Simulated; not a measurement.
# Ni3Ga, a composed functional: a self-consistent calculation at fixed positions

Program: an electronic-structure code (development build), plane waves with its own PAW datasets. The cell is a known structure type with other elements put in, at an estimated volume. It was generated, and needn't be a real material.

## Input

Lengths are in Å, energies in eV and positions fractional. Keys for the starting density, mixing and convergence are left out.

```yaml
crystal:
  lattice:
    - [0.0, 2.86530361, 2.86530361]
    - [2.86530361, 0.0, 2.86530361]
    - [2.86530361, 2.86530361, 0.0]
  atoms:
    - { symbol: Ni, position: [0.5, 0.5, 0.5], spin: 2.0 }
    - { symbol: Ga, position: [0.0, 0.0, 0.0] }
    - { symbol: Ni, position: [0.25, 0.25, 0.25], spin: 2.0 }
    - { symbol: Ni, position: [0.75, 0.75, 0.75], spin: 2.0 }
kpoints:
  mp_grid: { grid: [5, 5, 5], shift: [0, 0, 0] }
magnetization:
  spin_polarized: true
scf:
  occupations: { method: fermi_dirac }
hamiltonian:
  pseudopotentials: { kind: paw }
  xc:
    exchange: pbe
    correlation: pbe
    exx: { coeff: 0.246, omega: 0.282 }
basis:
  ecutwfc: 420
```

## Result

- Free energy: -21297.7993 eV per cell, -5324.4498 eV per atom (its zero depends on the PAW datasets)
- Energy extrapolated to zero smearing: -21297.7791 eV per cell
- Valence electrons: 67
- k-points at the start of the run: 10
- Spin: collinear
- Total spin moment of the cell: about 2.0 μB

Electrons near each atom are the smooth valence density's integral over a sphere (radii in Å: Ni 1.38, Ga 1.40). The spheres may overlap, only waves up to 11 Å⁻¹ are summed, and the values aren't ionic charges. The spin moments are the program's own, from other spheres that don't overlap.

| Atom | Electrons | Spin moment, μB |
|---|---|---|
| Ni 1 | 17.66 | 0.91 |
| Ga 2 | 12.30 | -0.02 |
| Ni 3 | 17.78 | 0.66 |
| Ni 4 | 17.78 | 0.66 |

Long-wave Fourier components of the smooth valence density, as the integral over the cell of the density times exp(-iG·r), in electrons:

| h k l | d, Å | Re | Im |
|---|---|---|---|
| 0 0 1 | 3.309 | -4.67 | 0.00 |
| 0 1 0 | 3.309 | -4.67 | 0.00 |
| 1 0 0 | 3.309 | -4.67 | 0.00 |
| 1 1 1 | 3.309 | -4.67 | 0.00 |
| 0 1 1 | 2.865 | -4.53 | 0.00 |
| 1 0 1 | 2.865 | -4.51 | 0.00 |
| 1 1 0 | 2.865 | -4.53 | 0.00 |
| 0 1 -1 | 2.026 | 38.9 | 0.00 |
| 1 0 -1 | 2.026 | 38.7 | 0.00 |
| 1 1 2 | 2.026 | 38.9 | 0.00 |
| 1 2 1 | 2.026 | 38.7 | 0.00 |
| 1 -1 0 | 2.026 | 38.9 | 0.00 |
| 2 1 1 | 2.026 | 38.9 | 0.00 |
| 0 1 2 | 1.728 | -2.99 | 0.00 |

This state isn't known to be the ground state.
